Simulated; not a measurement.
# Ga6Ta2, a composed functional: a self-consistent calculation at fixed positions

Program: an electronic-structure code (development build), plane waves with its own PAW datasets. The cell is a crystal's, with a point defect. It was generated, and needn't be a real material.

## Input

Lengths are in Å, energies in eV and positions fractional. Keys for the starting density, mixing and convergence are left out.

```yaml
crystal:
  lattice:
    - [-2.1233, 5.858559, 4.51504]
    - [3.84144, -0.110934, -0.030675]
    - [1.901432, 1.915363, -4.561418]
  atoms:
    - { symbol: Ga, position: [0.242183, 0.545534, 0.236293] }
    - { symbol: Ga, position: [0.745416, 0.554355, 0.762244] }
    - { symbol: Ta, position: [2.1e-05, 0.032888, 0.011905] }
    - { symbol: Ga, position: [0.510976, 0.963342, 0.532546] }
    - { symbol: Ga, position: [0.352237, 0.199609, 0.898101] }
    - { symbol: Ga, position: [0.893172, 0.249642, 0.395923] }
    - { symbol: Ta, position: [0.136508, 0.788844, 0.640534] }
    - { symbol: Ga, position: [0.646457, 0.73708, 0.144082] }
kpoints:
  mp_grid: { grid: [3, 5, 4], shift: [0.5, 0.0, 0.0] }
magnetization:
  spin_polarized: false
scf:
  occupations: { method: fermi_dirac }
  lower_state_search: "off"
hamiltonian:
  pseudopotentials: { kind: paw }
  xc: { exchange: rpbe, correlation: pbe }
basis:
  ecutwfc: 420
```

## Result

- Free energy: -42619.7734 eV per cell, -5327.4717 eV per atom (its zero depends on the PAW datasets)
- Energy extrapolated to zero smearing: -42619.7041 eV per cell
- Valence electrons: 104
- k-points at the start of the run: 31
- Spin: not polarised

Electrons near each atom are the smooth valence density's integral over a sphere (radii in Å: Ga 1.40, Ta 1.40). The spheres may overlap, only waves up to 11 Å⁻¹ are summed, and the values aren't ionic charges.

| Atom | Electrons |
|---|---|
| Ga 1 | 12.29 |
| Ga 2 | 12.19 |
| Ta 3 | 11.24 |
| Ga 4 | 12.05 |
| Ga 5 | 12.34 |
| Ga 6 | 12.26 |
| Ta 7 | 11.27 |
| Ga 8 | 11.99 |

Long-wave Fourier components of the smooth valence density, as its integral over the cell times exp(-iG·r), in electrons:

| h k l | d, Å | Re | Im |
|---|---|---|---|
| 1 0 0 | 7.105 | 2.01 | -0.37 |
| 0 0 1 | 4.799 | 1.42 | 0.26 |
| 1 0 -1 | 4.534 | 0.26 | -0.43 |
| 1 0 1 | 3.585 | -0.92 | -6.35 |
| 1 -1 -1 | 3.554 | -2.45 | -7.85 |
| 2 0 0 | 3.552 | -6.34 | -1.14 |
| 0 1 0 | 3.512 | 2.66 | 4.86 |
| 1 -1 0 | 3.450 | 1.90 | 3.17 |
| 0 1 1 | 3.319 | -2.14 | 3.82 |
| 2 0 -1 | 3.270 | -6.73 | 0.37 |
| 2 -1 -1 | 3.055 | -6.51 | 3.38 |
| 1 1 0 | 2.914 | -7.17 | -9.83 |
| 2 -1 0 | 2.811 | -1.27 | 9.44 |
| 1 1 1 | 2.653 | 0.33 | -3.30 |

This state isn't known to be the ground state.
